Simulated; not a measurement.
# VO4Ho2, PBE: a self-consistent calculation at fixed positions

Program: an electronic-structure code (development build), plane waves with its own PAW datasets. The cell is a known structure type with other elements put in, at an estimated volume. It was generated, and needn't be a real material.

## Input

Lengths are in Å, energies in eV and positions fractional. Keys for the starting density, mixing and convergence are left out.

```yaml
crystal:
  lattice:
    - [0.0, 3.67913, 0.0]
    - [3.67913, 0.0, 0.0]
    - [1.839565, 1.839565, -5.943393]
  atoms:
    - { symbol: V, position: [0.0, 0.0, 0.0] }
    - { symbol: O, position: [0.5, 0.0, 0.0] }
    - { symbol: O, position: [0.0, 0.5, 0.0] }
    - { symbol: O, position: [0.146, 0.146, 0.708] }
    - { symbol: O, position: [0.854, 0.854, 0.292] }
    - { symbol: Ho, position: [0.354, 0.354, 0.292] }
    - { symbol: Ho, position: [0.646, 0.646, 0.708] }
kpoints:
  mp_grid: { grid: [5, 5, 3], shift: [0.5, 0.5, 0.0] }
magnetization:
  spin_polarized: false
scf:
  occupations: { method: fermi_dirac }
  lower_state_search: "off"
hamiltonian:
  pseudopotentials: { kind: paw }
  xc: pbe
basis:
  ecutwfc: 420
```

## Result

- Free energy: -27824.3458 eV per cell, -3974.9065 eV per atom (its zero depends on the PAW datasets)
- Energy extrapolated to zero smearing: -27823.7176 eV per cell
- Valence electrons: 79
- k-points at the start of the run: 24
- Spin: not polarised

Electrons near each atom are the smooth valence density's integral over a sphere (radii in Å: V 1.40, O 0.95, Ho 1.40). The spheres may overlap, only waves up to 11 Å⁻¹ are summed, and the values aren't ionic charges.

| Atom | Electrons |
|---|---|
| V 1 | 15.23 |
| O 2 | 5.87 |
| O 3 | 5.87 |
| O 4 | 5.78 |
| O 5 | 5.78 |
| Ho 6 | 19.03 |
| Ho 7 | 19.03 |

Long-wave Fourier components of the smooth valence density, as its integral over the cell times exp(-iG·r), in electrons:

| h k l | d, Å | Re | Im |
|---|---|---|---|
| 0 0 1 | 5.943 | 10.0 | 0.00 |
| 0 1 0 | 3.515 | -3.16 | 0.00 |
| 0 1 1 | 3.515 | -3.16 | 0.00 |
| 1 0 0 | 3.515 | -3.16 | 0.00 |
| 1 0 1 | 3.515 | -3.16 | 0.00 |
| 0 0 2 | 2.972 | -14.0 | 0.00 |
| 0 1 2 | 2.696 | 23.3 | 0.00 |
| 0 1 -1 | 2.696 | 23.3 | 0.00 |
| 1 0 2 | 2.696 | 23.3 | 0.00 |
| 1 0 -1 | 2.696 | 23.3 | 0.00 |
| 1 1 1 | 2.602 | 32.0 | 0.00 |
| 1 -1 0 | 2.602 | 32.0 | 0.00 |
| 1 1 0 | 2.383 | -8.62 | 0.00 |
| 1 1 2 | 2.383 | -8.62 | 0.00 |

This state isn't known to be the ground state.
